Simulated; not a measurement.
# NdGeS4Li2, a composed functional: a self-consistent calculation at fixed positions

Program: an electronic-structure code (development build), plane waves with its own PAW datasets. The cell is a known structure type with other elements put in, at an estimated volume. It was generated, and needn't be a real material.

## Input

Lengths are in Å, energies in eV and positions fractional. Keys for the starting density, mixing and convergence are left out.

```yaml
crystal:
  lattice:
    - [-3.27846342, 3.27846342, 3.85518832]
    - [3.27846342, -3.27846342, 3.85518832]
    - [3.27846342, 3.27846342, -3.85518832]
  atoms:
    - { symbol: Nd, position: [0.0, 0.0, 0.0] }
    - { symbol: Ge, position: [0.5, 0.5, 0.0] }
    - { symbol: S, position: [0.46722, 0.46722, 0.60724] }
    - { symbol: S, position: [0.53278, 0.14002, 0.0] }
    - { symbol: S, position: [0.85998, 0.85998, 0.39276] }
    - { symbol: S, position: [0.14002, 0.53278, 0.0] }
    - { symbol: Li, position: [0.75, 0.25, 0.5] }
    - { symbol: Li, position: [0.25, 0.75, 0.5] }
kpoints:
  mp_grid: { grid: [4, 4, 4], shift: [0.5, 0.5, 0.5] }
magnetization:
  spin_polarized: false
scf:
  occupations: { method: cold, width: 0.0799 }
  lower_state_search: "off"
hamiltonian:
  pseudopotentials: { kind: paw }
  xc: { exchange: { rpw86: 0.75, rpbe: 0.25 }, correlation: vwn5 }
basis:
  ecutwfc: 420
```

## Result

- Free energy: -15951.3113 eV per cell, -1993.9139 eV per atom (its zero depends on the PAW datasets)
- Energy extrapolated to zero smearing: -15951.2985 eV per cell
- Valence electrons: 58
- k-points at the start of the run: 11
- Spin: not polarised

Electrons near each atom are the smooth valence density's integral over a sphere (radii in Å: Nd 1.40, Ge 1.40, S 1.32, Li 1.40). The spheres may overlap, only waves up to 11 Å⁻¹ are summed, and the values aren't ionic charges.

| Atom | Electrons |
|---|---|
| Nd 1 | 11.47 |
| Ge 2 | 13.46 |
| S 3 | 5.49 |
| S 4 | 5.49 |
| S 5 | 5.49 |
| S 6 | 5.49 |
| Li 7 | 2.81 |
| Li 8 | 2.81 |

Long-wave Fourier components of the smooth valence density, as its integral over the cell times exp(-iG·r), in electrons:

| h k l | d, Å | Re | Im |
|---|---|---|---|
| 0 1 0 | 4.995 | -4.78 | 0.00 |
| 0 1 -1 | 4.995 | -4.78 | 0.00 |
| 1 0 0 | 4.995 | -4.78 | 0.00 |
| 1 0 -1 | 4.995 | -4.78 | 0.00 |
| 0 0 1 | 4.636 | 18.6 | 0.00 |
| 1 -1 0 | 4.636 | 18.6 | 0.00 |
| 1 1 -1 | 3.855 | 8.00 | 0.00 |
| 1 -1 1 | 3.279 | 11.5 | 0.00 |
| 1 -1 -1 | 3.279 | 11.5 | 0.00 |
| 0 2 -1 | 2.964 | 19.3 | -8.49 |
| 1 1 0 | 2.964 | 19.3 | 8.49 |
| 1 1 -2 | 2.964 | 19.3 | 8.49 |
| 2 0 -1 | 2.964 | 19.3 | -8.49 |
| 0 1 1 | 2.741 | -1.92 | -4.74 |

A later search on this cell and these settings reached a state 13 meV per atom lower, so the state above isn't the ground state.
